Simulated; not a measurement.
# Hg3VO4, r2SCAN with spin-orbit coupling: a self-consistent calculation at fixed positions

Program: an electronic-structure code (development build), plane waves with its own PAW datasets. The cell is a known structure type with other elements put in, at an estimated volume. It was generated, and needn't be a real material.

## Input

Lengths are in Å, energies in eV and positions fractional. Keys for the starting density, mixing and convergence are left out.

```yaml
crystal:
  lattice:
    - [0.0, 5.303791, 0.0]
    - [5.303791, 0.0, 0.0]
    - [2.651895, 2.651895, -5.18029]
  atoms:
    - { symbol: Hg, position: [0.5, 0.5, 0.0] }
    - { symbol: V, position: [0.0, 0.0, 0.0], spin: 2, spin_axis: [0.41466, 0.41466, -0.81001] }
    - { symbol: Hg, position: [0.25, 0.75, 0.5] }
    - { symbol: Hg, position: [0.75, 0.25, 0.5] }
    - { symbol: O, position: [0.0989, 0.7005, 0.2006] }
    - { symbol: O, position: [0.2995, 0.2995, 0.7994] }
    - { symbol: O, position: [0.7005, 0.0989, 0.2006] }
    - { symbol: O, position: [0.9011, 0.9011, 0.7994] }
kpoints:
  mp_grid: { grid: [4, 4, 4], shift: [0.0, 0.0, 0.0] }
magnetization:
  noncollinear: true
  spin_orbit: true
scf:
  occupations: { method: fermi_dirac }
hamiltonian:
  pseudopotentials: { kind: paw_fr }
  xc: r2scan
basis:
  ecutwfc: 500
```

## Result

- Free energy: -46596.7194 eV per cell, -5824.5899 eV per atom (its zero depends on the PAW datasets)
- Energy extrapolated to zero smearing: -46596.6641 eV per cell
- Valence electrons: 97
- k-points at the start of the run: 36
- Spin: spinor wavefunctions, with every site's spin moment under 0.01 μB

Electrons near each atom are the smooth valence density's integral over a sphere (radii in Å: Hg 1.40, V 1.40, O 0.95). The spheres may overlap, only waves up to 11 Å⁻¹ are summed, and the values aren't ionic charges.

| Atom | Electrons |
|---|---|
| Hg 1 | 18.39 |
| V 2 | 13.50 |
| Hg 3 | 18.39 |
| Hg 4 | 18.39 |
| O 5 | 5.59 |
| O 6 | 5.59 |
| O 7 | 5.59 |
| O 8 | 5.59 |

Long-wave Fourier components of the smooth valence density, as its integral over the cell times exp(-iG·r), in electrons:

| h k l | d, Å | Re | Im |
|---|---|---|---|
| 0 0 1 | 5.180 | 0.67 | 0.00 |
| 0 1 0 | 4.721 | -0.43 | 0.00 |
| 1 0 0 | 4.721 | -0.43 | 0.00 |
| 0 1 1 | 4.721 | -0.43 | 0.00 |
| 1 0 1 | 4.721 | -0.43 | 0.00 |
| 1 -1 0 | 3.750 | -3.28 | 0.00 |
| 1 1 1 | 3.750 | -3.28 | 0.00 |
| 1 1 0 | 3.038 | 46.6 | 15.4 |
| 1 -1 1 | 3.038 | 46.6 | 15.4 |
| 1 -1 -1 | 3.038 | 46.6 | -15.4 |
| 1 1 2 | 3.038 | 46.6 | -15.4 |
| 0 1 -1 | 2.894 | -5.92 | 0.00 |
| 1 0 -1 | 2.894 | -5.92 | 0.00 |
| 0 1 2 | 2.894 | -5.92 | 0.00 |

This state isn't known to be the ground state.
